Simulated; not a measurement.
# KSnF6, r2SCAN: a self-consistent calculation at fixed positions

Program: an electronic-structure code (development build), plane waves with its own PAW datasets. The cell is a known structure type with other elements put in, at an estimated volume. It was generated, and needn't be a real material.

## Input

Lengths are in Å, energies in eV and positions fractional. Keys for the starting density, mixing and convergence are left out.

```yaml
crystal:
  lattice:
    - [3.80716, 2.198066, 2.476818]
    - [-3.80716, 2.198066, 2.476818]
    - [0.0, -4.396132, 2.476818]
  atoms:
    - { symbol: K, position: [0.5, 0.5001, 0.5] }
    - { symbol: Sn, position: [0.0, 0.0, 0.0] }
    - { symbol: F, position: [0.2787, 0.2787, 0.9493] }
    - { symbol: F, position: [0.9493, 0.2787, 0.2787] }
    - { symbol: F, position: [0.2787, 0.9493, 0.2787] }
    - { symbol: F, position: [0.0507, 0.7213, 0.7213] }
    - { symbol: F, position: [0.7213, 0.7213, 0.0507] }
    - { symbol: F, position: [0.7213, 0.0507, 0.7213] }
kpoints:
  mp_grid: { grid: [4, 4, 4], shift: [0.5, 0.5, 0.5] }
magnetization:
  spin_polarized: false
scf:
  occupations: { method: fermi_dirac }
  lower_state_search: "off"
hamiltonian:
  pseudopotentials: { kind: paw }
  xc: r2scan
basis:
  ecutwfc: 500
```

## Result

- Free energy: -12441.0482 eV per cell, -1555.1310 eV per atom (its zero depends on the PAW datasets)
- Energy extrapolated to zero smearing: -12440.9168 eV per cell
- Valence electrons: 65
- k-points at the start of the run: 20
- Spin: not polarised

Electrons near each atom are the smooth valence density's integral over a sphere (radii in Å: K 1.40, Sn 1.40, F 0.96). The spheres may overlap, only waves up to 11 Å⁻¹ are summed, and the values aren't ionic charges.

| Atom | Electrons |
|---|---|
| K 1 | 7.80 |
| Sn 2 | 13.39 |
| F 3 | 6.71 |
| F 4 | 6.71 |
| F 5 | 6.71 |
| F 6 | 6.71 |
| F 7 | 6.71 |
| F 8 | 6.71 |

Long-wave Fourier components of the smooth valence density, as its integral over the cell times exp(-iG·r), in electrons:

| h k l | d, Å | Re | Im |
|---|---|---|---|
| 0 0 1 | 4.932 | 11.4 | 0.00 |
| 1 0 0 | 4.932 | 11.4 | 0.00 |
| 0 1 0 | 4.932 | 11.4 | 0.00 |
| 1 0 -1 | 3.807 | 16.0 | 0.00 |
| 0 1 -1 | 3.807 | 16.0 | 0.00 |
| 1 -1 0 | 3.807 | 16.0 | 0.00 |
| 0 1 1 | 3.237 | 6.32 | 0.00 |
| 1 1 0 | 3.237 | 6.32 | 0.00 |
| 1 0 1 | 3.237 | 6.32 | 0.00 |
| 1 1 -1 | 3.014 | 15.3 | 0.00 |
| 1 -1 -1 | 3.014 | 15.3 | 0.00 |
| 1 -1 1 | 3.014 | 15.3 | 0.00 |
| 1 1 1 | 2.477 | -26.4 | 0.00 |
| 0 0 2 | 2.466 | 0.51 | 0.00 |

This state isn't known to be the ground state.
